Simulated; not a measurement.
# C16Ti8, a composed functional: a self-consistent calculation at fixed positions

Program: an electronic-structure code (development build), plane waves with its own PAW datasets. The cell is disordered. It was generated, and needn't be a real material.

## Input

Lengths are in Å, energies in eV and positions fractional. Keys for the starting density, mixing and convergence are left out.

```yaml
crystal:
  lattice:
    - [6.849467, 0.802506, -0.409944]
    - [-1.145709, 5.170491, 1.297487]
    - [-0.719438, 0.130736, 6.086722]
  atoms:
    - { symbol: C, position: [0.275748, 0.105997, 0.493761] }
    - { symbol: C, position: [0.99162, 0.087643, 0.155506] }
    - { symbol: C, position: [0.486567, 0.011055, 0.304686] }
    - { symbol: C, position: [0.244507, 0.029988, 0.248385] }
    - { symbol: C, position: [0.37312, 0.721177, 0.337698] }
    - { symbol: C, position: [0.595893, 0.635409, 0.22518] }
    - { symbol: C, position: [0.610551, 0.330668, 0.723354] }
    - { symbol: C, position: [0.255297, 0.389842, 0.305897] }
    - { symbol: C, position: [0.882728, 0.836582, 0.387183] }
    - { symbol: C, position: [0.263727, 0.71776, 0.859805] }
    - { symbol: C, position: [0.036726, 0.163046, 0.401386] }
    - { symbol: C, position: [0.460362, 0.436656, 0.477526] }
    - { symbol: C, position: [0.078768, 0.366677, 0.007468] }
    - { symbol: C, position: [0.921359, 0.488437, 0.493637] }
    - { symbol: C, position: [0.851921, 0.300728, 0.77845] }
    - { symbol: C, position: [0.406689, 0.980504, 0.904871] }
    - { symbol: Ti, position: [0.065751, 0.702625, 0.195589] }
    - { symbol: Ti, position: [0.724348, 0.945352, 0.975421] }
    - { symbol: Ti, position: [0.121706, 0.147421, 0.759204] }
    - { symbol: Ti, position: [0.777017, 0.381061, 0.097165] }
    - { symbol: Ti, position: [0.947908, 0.691418, 0.756429] }
    - { symbol: Ti, position: [0.508086, 0.706831, 0.683722] }
    - { symbol: Ti, position: [0.392068, 0.345351, 0.03205] }
    - { symbol: Ti, position: [0.752485, 0.100546, 0.520836] }
kpoints:
  mp_grid: { grid: [3, 4, 3], shift: [0.5, 0.5, 0.0] }
magnetization:
  spin_polarized: false
scf:
  occupations: { method: fermi_dirac }
  lower_state_search: "off"
hamiltonian:
  pseudopotentials: { kind: paw }
  xc: { exchange: pbe, correlation: pbe }
basis:
  ecutwfc: 420
```

## Result

- Free energy: -23980.9974 eV per cell, -999.2082 eV per atom (its zero depends on the PAW datasets)
- Energy extrapolated to zero smearing: -23980.7985 eV per cell
- Valence electrons: 160
- k-points at the start of the run: 18
- Spin: not polarised

Electrons near each atom are the smooth valence density's integral over a sphere (radii in Å: C 1.06, Ti 1.40). The spheres may overlap, only waves up to 11 Å⁻¹ are summed, and the values aren't ionic charges.

| Atom | Electrons |
|---|---|
| C 1 | 4.04 |
| C 2 | 4.21 |
| C 3 | 3.91 |
| C 4 | 4.14 |
| C 5 | 4.02 |
| C 6 | 3.51 |
| C 7 | 3.88 |
| C 8 | 4.10 |
| C 9 | 3.75 |
| C 10 | 3.78 |
| C 11 | 4.02 |
| C 12 | 3.98 |
| C 13 | 3.95 |
| C 14 | 3.71 |
| C 15 | 4.06 |
| C 16 | 3.66 |
| Ti 17 | 11.71 |
| Ti 18 | 11.55 |
| Ti 19 | 11.48 |
| Ti 20 | 11.43 |
| Ti 21 | 11.67 |
| Ti 22 | 11.43 |
| Ti 23 | 11.66 |
| Ti 24 | 11.65 |

Long-wave Fourier components of the smooth valence density, as its integral over the cell times exp(-iG·r), in electrons:

| h k l | d, Å | Re | Im |
|---|---|---|---|
| 1 0 0 | 6.789 | 8.01 | 6.49 |
| 0 0 1 | 5.818 | 10.2 | 2.61 |
| 0 1 0 | 5.221 | 2.83 | -4.25 |
| 1 0 -1 | 4.782 | 6.86 | 0.30 |
| 0 1 1 | 4.535 | -9.36 | 0.97 |
| 1 -1 0 | 4.280 | 3.58 | 3.55 |
| 1 0 1 | 4.126 | -4.32 | -2.00 |
| 1 -1 -1 | 4.116 | 6.46 | -11.5 |
| 1 1 0 | 4.010 | 1.82 | 2.62 |
| 1 1 1 | 3.500 | 3.57 | 3.89 |
| 0 1 -1 | 3.454 | -4.09 | -6.27 |
| 2 0 0 | 3.395 | 2.69 | 5.58 |
| 2 0 -1 | 3.142 | -7.72 | -6.99 |
| 1 1 -1 | 3.134 | -13.9 | 8.98 |

This state isn't known to be the ground state.
